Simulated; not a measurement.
# O6Na4Cl2B2, r2SCAN: a self-consistent calculation at fixed positions

Program: an electronic-structure code (development build), plane waves with its own PAW datasets. The cell is a known structure type with other elements put in, at an estimated volume. It was generated, and needn't be a real material.

## Input

Lengths are in Å, energies in eV and positions fractional. Keys for the starting density, mixing and convergence are left out.

```yaml
crystal:
  lattice:
    - [5.80648, 0.0, 0.0]
    - [0.0, 5.386306, 0.0]
    - [0.0, 0.0, 5.353615]
  atoms:
    - { symbol: O, position: [0.25, 0.75, 0.0428] }
    - { symbol: O, position: [0.75, 0.25, 0.9572] }
    - { symbol: Na, position: [0.48, 0.75, 0.371] }
    - { symbol: Na, position: [0.02, 0.75, 0.371] }
    - { symbol: Na, position: [0.98, 0.25, 0.629] }
    - { symbol: Na, position: [0.52, 0.25, 0.629] }
    - { symbol: O, position: [0.25, 0.9623, 0.652] }
    - { symbol: O, position: [0.25, 0.5377, 0.652] }
    - { symbol: O, position: [0.75, 0.0377, 0.348] }
    - { symbol: O, position: [0.75, 0.4623, 0.348] }
    - { symbol: Cl, position: [0.75, 0.75, 0.9177] }
    - { symbol: Cl, position: [0.25, 0.25, 0.0823] }
    - { symbol: B, position: [0.25, 0.75, 0.7948] }
    - { symbol: B, position: [0.75, 0.25, 0.2052] }
kpoints:
  mp_grid: { grid: [3, 4, 4], shift: [0.0, 0.0, 0.5] }
magnetization:
  spin_polarized: false
scf:
  occupations: { method: fermi_dirac }
  lower_state_search: "off"
hamiltonian:
  pseudopotentials: { kind: paw }
  xc: r2scan
basis:
  ecutwfc: 500
```

## Result

- Free energy: -11851.6473 eV per cell, -846.5462 eV per atom (its zero depends on the PAW datasets)
- Energy extrapolated to zero smearing: -11851.4656 eV per cell
- Valence electrons: 92
- k-points at the start of the run: 12
- Spin: not polarised

Electrons near each atom are the smooth valence density's integral over a sphere (radii in Å: O 0.95, Na 1.40, Cl 1.28, B 1.15). The spheres may overlap, only waves up to 11 Å⁻¹ are summed, and the values aren't ionic charges.

| Atom | Electrons |
|---|---|
| O 1 | 5.77 |
| O 2 | 5.77 |
| Na 3 | 8.62 |
| Na 4 | 8.62 |
| Na 5 | 8.62 |
| Na 6 | 8.62 |
| O 7 | 5.82 |
| O 8 | 5.82 |
| O 9 | 5.82 |
| O 10 | 5.82 |
| Cl 11 | 6.01 |
| Cl 12 | 6.01 |
| B 13 | 5.57 |
| B 14 | 5.57 |

Long-wave Fourier components of the smooth valence density, as its integral over the cell times exp(-iG·r), in electrons:

| h k l | d, Å | Re | Im |
|---|---|---|---|
| 0 0 1 | 5.354 | -13.1 | 0.00 |
| 1 1 0 | 3.949 | 12.7 | 0.00 |
| 1 -1 0 | 3.949 | -12.7 | 0.00 |
| 1 0 1 | 3.936 | 10.0 | 0.00 |
| 1 0 -1 | 3.936 | -10.0 | 0.00 |
| 0 1 1 | 3.797 | 12.4 | 0.00 |
| 0 1 -1 | 3.797 | -12.4 | 0.00 |
| 1 1 1 | 3.178 | -1.76 | 0.00 |
| 1 1 -1 | 3.178 | -1.76 | 0.00 |
| 1 -1 1 | 3.178 | 1.76 | 0.00 |
| 1 -1 -1 | 3.178 | 1.76 | 0.00 |
| 2 0 0 | 2.903 | -9.47 | 0.00 |
| 0 2 0 | 2.693 | -26.8 | 0.00 |
| 0 0 2 | 2.677 | 1.60 | 0.00 |

This state isn't known to be the ground state.
